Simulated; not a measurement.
# CdMgC2O6, a composed functional: a self-consistent calculation at fixed positions

Program: an electronic-structure code (development build), plane waves with its own PAW datasets. The cell is disordered. It was generated, and needn't be a real material.

## Input

Lengths are in Å, energies in eV and positions fractional. Keys for the starting density, mixing and convergence are left out.

```yaml
crystal:
  lattice:
    - [4.440909, -0.649296, -0.026919]
    - [0.329679, 5.334125, -0.198364]
    - [-0.026943, 0.081433, 4.808228]
  atoms:
    - { symbol: Cd, position: [0.327785, 0.356457, 0.712184] }
    - { symbol: Mg, position: [0.558792, 0.818569, 0.065346] }
    - { symbol: C, position: [0.971061, 0.330142, 0.281715] }
    - { symbol: C, position: [0.358172, 0.820608, 0.561971] }
    - { symbol: O, position: [0.063204, 0.898379, 0.856646] }
    - { symbol: O, position: [0.849188, 0.572728, 0.723898] }
    - { symbol: O, position: [0.815788, 0.204251, 0.869321] }
    - { symbol: O, position: [0.067203, 0.956918, 0.286674] }
    - { symbol: O, position: [0.693846, 0.084962, 0.488478] }
    - { symbol: O, position: [0.514948, 0.374942, 0.221475] }
kpoints:
  mp_grid: { grid: [4, 4, 4], shift: [0.5, 0.5, 0.0] }
magnetization:
  spin_polarized: false
scf:
  occupations: { method: fermi_dirac }
  lower_state_search: "off"
hamiltonian:
  pseudopotentials: { kind: paw }
  xc: { exchange: { b88: 0.67, slater: 0.33 }, correlation: lyp }
basis:
  ecutwfc: 420
```

## Result

- Free energy: -13957.5162 eV per cell, -1395.7516 eV per atom (its zero depends on the PAW datasets)
- Energy extrapolated to zero smearing: -13957.4144 eV per cell
- Valence electrons: 74
- k-points at the start of the run: 32
- Spin: not polarised

Electrons near each atom are the smooth valence density's integral over a sphere (radii in Å: Cd 1.40, Mg 1.40, C 1.06, O 0.95). The spheres may overlap, only waves up to 11 Å⁻¹ are summed, and the values aren't ionic charges.

| Atom | Electrons |
|---|---|
| Cd 1 | 18.50 |
| Mg 2 | 8.66 |
| C 3 | 2.93 |
| C 4 | 3.06 |
| O 5 | 5.29 |
| O 6 | 5.30 |
| O 7 | 5.30 |
| O 8 | 5.31 |
| O 9 | 5.34 |
| O 10 | 5.35 |

Long-wave Fourier components of the smooth valence density, as its integral over the cell times exp(-iG·r), in electrons:

| h k l | d, Å | Re | Im |
|---|---|---|---|
| 0 1 0 | 5.328 | -0.37 | -10.4 |
| 0 0 1 | 4.807 | 0.66 | 13.5 |
| 1 0 0 | 4.472 | -6.59 | -3.01 |
| 0 1 -1 | 3.609 | -5.22 | 17.4 |
| 1 -1 0 | 3.575 | 11.3 | 3.11 |
| 0 1 1 | 3.531 | 10.3 | -3.21 |
| 1 0 -1 | 3.300 | -8.30 | 2.95 |
| 1 1 0 | 3.293 | 3.09 | 8.81 |
| 1 0 1 | 3.249 | 7.22 | 5.66 |
| 1 -1 1 | 2.872 | 1.77 | 8.70 |
| 1 -1 -1 | 2.866 | -0.15 | -3.51 |
| 1 1 -1 | 2.749 | 11.2 | -1.30 |
| 1 1 1 | 2.686 | -9.33 | -14.4 |
| 0 2 0 | 2.664 | -3.65 | 20.9 |

This state isn't known to be the ground state.
